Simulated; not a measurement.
# W2Al2B2, a composed functional: a self-consistent calculation at fixed positions

Program: an electronic-structure code (development build), plane waves with its own PAW datasets. The cell is strained, with displaced atoms. It was generated, and needn't be a real material.

## Input

Lengths are in Å, energies in eV and positions fractional. Keys for the starting density, mixing and convergence are left out.

```yaml
crystal:
  lattice:
    - [3.211483, 0.027148, 0.0283]
    - [1.546784, -7.019801, 0.073104]
    - [-0.02742, 0.026302, -3.131515]
  atoms:
    - { symbol: W, position: [0.907984, 0.180765, 0.746071], spin: 1.0 }
    - { symbol: W, position: [0.092364, 0.823094, 0.251537], spin: 1.0 }
    - { symbol: Al, position: [0.302644, 0.401229, 0.253119] }
    - { symbol: Al, position: [0.696541, 0.601056, 0.745094] }
    - { symbol: B, position: [0.468319, 0.07497, 0.258683] }
    - { symbol: B, position: [0.53535, 0.933558, 0.758258] }
kpoints:
  mp_grid: { grid: [4, 2, 4], shift: [0, 0, 0] }
magnetization:
  spin_polarized: true
scf:
  occupations: { method: fermi_dirac }
hamiltonian:
  pseudopotentials: { kind: paw }
  xc:
    exchange: hjs_pbesol
    correlation: pbesol
    exx: { coeff: 0.162, omega: 0.284 }
basis:
  ecutwfc: 420
```

## Result

The hybrid ran on the mesh above. Its free energy and density were then corrected to a 6×3×6 mesh, by adding the change that a PBEsol run showed between the two meshes.

- Free energy: -21920.3852 eV per cell, -3653.3975 eV per atom (its zero depends on the PAW datasets)
- Valence electrons: 40
- k-points at the start of the run: 20
- Spin: collinear, with every site's spin moment under 0.01 μB

Electrons near each atom are the smooth valence density's integral over a sphere (radii in Å: W 1.40, Al 1.40, B 1.15). The spheres may overlap, only waves up to 11 Å⁻¹ are summed, and the values aren't ionic charges.

| Atom | Electrons |
|---|---|
| W 1 | 12.76 |
| W 2 | 12.72 |
| Al 3 | 2.56 |
| Al 4 | 2.54 |
| B 5 | 3.28 |
| B 6 | 3.27 |

Long-wave Fourier components of the smooth valence density, as its integral over the cell times exp(-iG·r), in electrons:

| h k l | d, Å | Re | Im |
|---|---|---|---|
| 0 1 0 | 7.032 | 11.6 | -0.23 |
| 0 2 0 | 3.516 | -8.17 | 0.14 |
| 1 0 0 | 3.142 | 9.67 | 0.02 |
| 0 0 1 | 3.131 | -0.31 | 0.00 |
| 1 1 0 | 3.119 | 9.97 | -0.06 |
| 0 1 -1 | 2.878 | -11.1 | 0.28 |
| 0 1 1 | 2.842 | 10.8 | 0.04 |
| 1 -1 0 | 2.670 | -3.05 | -0.04 |
| 1 2 0 | 2.628 | -2.52 | 0.14 |
| 0 2 -1 | 2.358 | -6.78 | 0.27 |
| 0 3 0 | 2.344 | -9.53 | 0.33 |
| 0 2 1 | 2.319 | 6.77 | 0.02 |
| 1 1 -1 | 2.233 | -5.41 | 0.09 |
| 1 0 -1 | 2.233 | 5.39 | -0.04 |

This state isn't known to be the ground state.
